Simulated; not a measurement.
# Cr2S2, PBE +U: a self-consistent calculation at fixed positions

Program: an electronic-structure code (development build), plane waves with its own PAW datasets. The cell is a known structure type with other elements put in, at an estimated volume. It was generated, and needn't be a real material.

## Input

Lengths are in Å, energies in eV and positions fractional. Keys for the starting density, mixing and convergence are left out.

```yaml
crystal:
  lattice:
    - [5.19624012, 2.59812006, 2.59812006]
    - [2.59812006, 5.19624012, 2.59812006]
    - [2.59812006, 2.59812006, 5.19624012]
  atoms:
    - { symbol: Cr, position: [0.0, 0.0, 0.0], spin: 4.0 }
    - { symbol: Cr, position: [0.5, 0.5, 0.5], spin: 4.0 }
    - { symbol: S, position: [0.25, 0.25, 0.25] }
    - { symbol: S, position: [0.75, 0.75, 0.75] }
kpoints:
  mp_grid: { grid: [6, 6, 6], shift: [0.0, 0.0, 0.0] }
magnetization:
  spin_polarized: true
scf:
  occupations: { method: fermi_dirac, width: 0.0251 }
hamiltonian:
  pseudopotentials: { kind: paw }
  xc: pbe
  hubbard:
    projectors: all-electron-ortho-atomic
    sites: [{ species: Cr, l: d, u_eff: 3.27 }]
basis:
  ecutwfc: 420
```

## Result

- Free energy: -8558.6660 eV per cell, -2139.6665 eV per atom (its zero depends on the PAW datasets)
- Energy extrapolated to zero smearing: -8558.6644 eV per cell
- Valence electrons: 40
- k-points at the start of the run: 32
- Spin: collinear
- Total spin moment of the cell: about 8.0 μB

Electrons near each atom are the smooth valence density's integral over a sphere (radii in Å: Cr 1.40, S 1.32). The spheres may overlap, only waves up to 11 Å⁻¹ are summed, and the values aren't ionic charges. The spin moments are the program's own, from other spheres that don't overlap.

| Atom | Electrons | Spin moment, μB |
|---|---|---|
| Cr 1 | 12.99 | 3.72 |
| Cr 2 | 12.99 | 3.72 |
| S 3 | 5.42 | -0.18 |
| S 4 | 5.42 | -0.18 |

Long-wave Fourier components of the smooth valence density, as the integral over the cell of the density times exp(-iG·r), in electrons:

| h k l | d, Å | Re | Im |
|---|---|---|---|
| 0 1 1 | 3.000 | 13.5 | 0.00 |
| 1 0 1 | 3.000 | 13.5 | 0.00 |
| 1 1 0 | 3.000 | 13.5 | 0.00 |
| 2 2 2 | 3.000 | 13.5 | 0.00 |
| 1 1 2 | 2.598 | 20.9 | 0.00 |
| 1 2 1 | 2.598 | 20.9 | 0.00 |
| 2 1 1 | 2.598 | 20.9 | 0.00 |
| 0 1 -1 | 1.837 | 13.2 | 0.00 |
| 1 0 -1 | 1.837 | 13.2 | 0.00 |
| 1 -1 0 | 1.837 | 13.2 | 0.00 |
| 2 3 3 | 1.837 | 13.2 | 0.00 |
| 3 2 3 | 1.837 | 13.2 | 0.00 |
| 3 3 2 | 1.837 | 13.2 | 0.00 |
| 0 2 0 | 1.567 | 9.73 | 0.00 |

This state isn't known to be the ground state.
